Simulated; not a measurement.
# Ru2O4, a composed functional: a self-consistent calculation at fixed positions

Program: an electronic-structure code (development build), plane waves with its own PAW datasets. The cell is a known structure type with other elements put in, at an estimated volume. It was generated, and needn't be a real material.

## Input

Lengths are in Å, energies in eV and positions fractional. Keys for the starting density, mixing and convergence are left out.

```yaml
crystal:
  lattice:
    - [4.411708, 0.0, 0.0]
    - [0.0, 4.411708, 0.0]
    - [0.0, 0.0, 3.085248]
  atoms:
    - { symbol: Ru, position: [0.0, 0.0, 0.0] }
    - { symbol: Ru, position: [0.5, 0.5, 0.5] }
    - { symbol: O, position: [0.3077, 0.3077, 0.0] }
    - { symbol: O, position: [0.1923, 0.8077, 0.5] }
    - { symbol: O, position: [0.6923, 0.6923, 0.0] }
    - { symbol: O, position: [0.8077, 0.1923, 0.5] }
kpoints:
  mp_grid: { grid: [4, 4, 6], shift: [0.5, 0.5, 0.0] }
magnetization:
  spin_polarized: false
scf:
  occupations: { method: fermi_dirac, width: 0.1036 }
  lower_state_search: "off"
hamiltonian:
  pseudopotentials: { kind: paw }
  xc: { exchange: slater, correlation: pbe }
basis:
  ecutwfc: 420
```

## Result

- Free energy: -13605.6298 eV per cell, -2267.6050 eV per atom (its zero depends on the PAW datasets)
- Energy extrapolated to zero smearing: -13605.5665 eV per cell
- Valence electrons: 56
- k-points at the start of the run: 12
- Spin: not polarised

Electrons near each atom are the smooth valence density's integral over a sphere (radii in Å: Ru 1.40, O 0.95). The spheres may overlap, only waves up to 11 Å⁻¹ are summed, and the values aren't ionic charges.

| Atom | Electrons |
|---|---|
| Ru 1 | 16.13 |
| Ru 2 | 16.13 |
| O 3 | 5.72 |
| O 4 | 5.72 |
| O 5 | 5.72 |
| O 6 | 5.72 |

Long-wave Fourier components of the smooth valence density, as its integral over the cell times exp(-iG·r), in electrons:

| h k l | d, Å | Re | Im |
|---|---|---|---|
| 1 1 0 | 3.119 | 21.8 | 0.00 |
| 1 -1 0 | 3.119 | 21.8 | 0.00 |
| 0 1 1 | 2.528 | 10.5 | 0.00 |
| 0 1 -1 | 2.528 | 10.5 | 0.00 |
| 1 0 1 | 2.528 | 10.5 | 0.00 |
| 1 0 -1 | 2.528 | 10.5 | 0.00 |
| 0 2 0 | 2.206 | 3.47 | 0.00 |
| 2 0 0 | 2.206 | 3.47 | 0.00 |
| 1 1 1 | 2.194 | -11.5 | 0.00 |
| 1 1 -1 | 2.194 | -11.5 | 0.00 |
| 1 -1 1 | 2.194 | 11.5 | 0.00 |
| 1 -1 -1 | 2.194 | 11.5 | 0.00 |
| 1 2 0 | 1.973 | 7.24 | 0.00 |
| 1 -2 0 | 1.973 | -7.24 | 0.00 |

This state isn't known to be the ground state.
